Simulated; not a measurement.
# KBrO3, r2SCAN: a self-consistent calculation at fixed positions

Program: an electronic-structure code (development build), plane waves with its own PAW datasets. The cell is a known structure type with other elements put in, at an estimated volume, with no exact symmetry. It was generated, and needn't be a real material.

## Input

Lengths are in Å, energies in eV and positions fractional. Keys for the starting density, mixing and convergence are left out.

```yaml
crystal:
  lattice:
    - [4.45958148, 0.07021182, -0.05504335]
    - [0.38112731, 4.40253245, -0.11622361]
    - [0.26086137, 0.17951243, 4.3727359]
  atoms:
    - { symbol: K, position: [0.966139, 0.001042, 0.968202] }
    - { symbol: Br, position: [0.50721, 0.507728, 0.513831] }
    - { symbol: O, position: [0.575385, 0.589858, 0.134511] }
    - { symbol: O, position: [0.128442, 0.604516, 0.604175] }
    - { symbol: O, position: [0.564523, 0.138988, 0.578274] }
kpoints:
  mp_grid: { grid: [4, 4, 4], shift: [0.5, 0.5, 0.5] }
magnetization:
  spin_polarized: false
scf:
  occupations: { method: fermi_dirac }
  lower_state_search: "off"
hamiltonian:
  pseudopotentials: { kind: paw }
  xc: r2scan
basis:
  ecutwfc: 500
```

## Result

- Free energy: -6036.1781 eV per cell, -1207.2356 eV per atom (its zero depends on the PAW datasets)
- Energy extrapolated to zero smearing: -6036.1781 eV per cell
- Valence electrons: 34
- k-points at the start of the run: 32
- Spin: not polarised

Electrons near each atom are the smooth valence density's integral over a sphere (radii in Å: K 1.40, Br 1.40, O 0.95). The spheres may overlap, only waves up to 11 Å⁻¹ are summed, and the values aren't ionic charges.

| Atom | Electrons |
|---|---|
| K 1 | 7.87 |
| Br 2 | 7.87 |
| O 3 | 5.68 |
| O 4 | 5.69 |
| O 5 | 5.77 |

Long-wave Fourier components of the smooth valence density, as the integral over the cell of the density times exp(-iG·r), in electrons:

| h k l | d, Å | Re | Im |
|---|---|---|---|
| 1 0 0 | 4.432 | -3.63 | 2.30 |
| 0 1 0 | 4.397 | -2.85 | 2.24 |
| 0 0 1 | 4.379 | -3.02 | 3.47 |
| 1 1 0 | 3.293 | 8.78 | 5.95 |
| 1 0 1 | 3.189 | 8.85 | 7.19 |
| 0 1 1 | 3.126 | 7.30 | 5.13 |
| 0 1 -1 | 3.080 | 3.53 | -0.54 |
| 1 0 -1 | 3.046 | 3.40 | -0.40 |
| 1 -1 0 | 2.974 | 3.31 | 0.15 |
| 1 1 1 | 2.691 | -1.90 | -9.16 |
| 1 1 -1 | 2.576 | 12.0 | -6.41 |
| 1 -1 1 | 2.485 | 11.5 | -3.62 |
| 1 -1 -1 | 2.437 | 10.2 | 7.89 |
| 2 0 0 | 2.216 | 8.47 | -7.49 |

This state isn't known to be the ground state.
